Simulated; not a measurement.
# Ge2WRh2, r2SCAN: a self-consistent calculation at fixed positions

Program: an electronic-structure code (development build), plane waves with its own PAW datasets. The cell is a crystal's, with a point defect. It was generated, and needn't be a real material.

## Input

Lengths are in Å, energies in eV and positions fractional. Keys for the starting density, mixing and convergence are left out.

```yaml
crystal:
  lattice:
    - [0.049367, 3.977497, -0.018083]
    - [3.864183, 0.049367, -0.012672]
    - [1.972368, 2.035682, -4.809645]
  atoms:
    - { symbol: Ge, position: [0.999513, 0.995108, 0.988555] }
    - { symbol: Ge, position: [0.439081, 0.360633, 0.233871] }
    - { symbol: W, position: [0.597611, 0.604146, 0.768084] }
    - { symbol: Rh, position: [0.753058, 0.247076, 0.504239] }
    - { symbol: Rh, position: [0.244742, 0.739921, 0.500235] }
kpoints:
  mp_grid: { grid: [5, 5, 4], shift: [0.5, 0.5, 0.5] }
magnetization:
  spin_polarized: false
scf:
  occupations: { method: fermi_dirac }
  lower_state_search: "off"
hamiltonian:
  pseudopotentials: { kind: paw }
  xc: r2scan
basis:
  ecutwfc: 500
```

## Result

- Free energy: -31830.2517 eV per cell, -6366.0503 eV per atom (its zero depends on the PAW datasets)
- Energy extrapolated to zero smearing: -31830.2120 eV per cell
- Valence electrons: 76
- k-points at the start of the run: 50
- Spin: not polarised

Electrons near each atom are the smooth valence density's integral over a sphere (radii in Å: Ge 1.40, W 1.40, Rh 1.40). The spheres may overlap, only waves up to 11 Å⁻¹ are summed, and the values aren't ionic charges.

| Atom | Electrons |
|---|---|
| Ge 1 | 12.86 |
| Ge 2 | 14.11 |
| W 3 | 13.23 |
| Rh 4 | 17.08 |
| Rh 5 | 17.01 |

Long-wave Fourier components of the smooth valence density, as its integral over the cell times exp(-iG·r), in electrons:

| h k l | d, Å | Re | Im |
|---|---|---|---|
| 0 0 1 | 4.794 | -13.8 | 0.05 |
| 1 0 1 | 3.685 | -1.28 | 3.61 |
| 1 0 0 | 3.661 | -5.99 | 1.17 |
| 0 1 1 | 3.591 | -3.57 | 0.72 |
| 0 1 0 | 3.575 | -3.77 | -2.50 |
| 1 1 1 | 2.806 | 4.81 | -0.39 |
| 1 -1 0 | 2.737 | 4.00 | -3.70 |
| 1 0 2 | 2.502 | 20.5 | 1.79 |
| 1 0 -1 | 2.480 | 13.5 | -3.93 |
| 0 1 2 | 2.470 | 15.2 | 4.73 |
| 0 1 -1 | 2.455 | 17.5 | -1.71 |
| 1 1 2 | 2.434 | 24.4 | -1.06 |
| 1 1 0 | 2.410 | 29.8 | 3.91 |
| 0 0 2 | 2.397 | 12.0 | 0.11 |

This state isn't known to be the ground state.
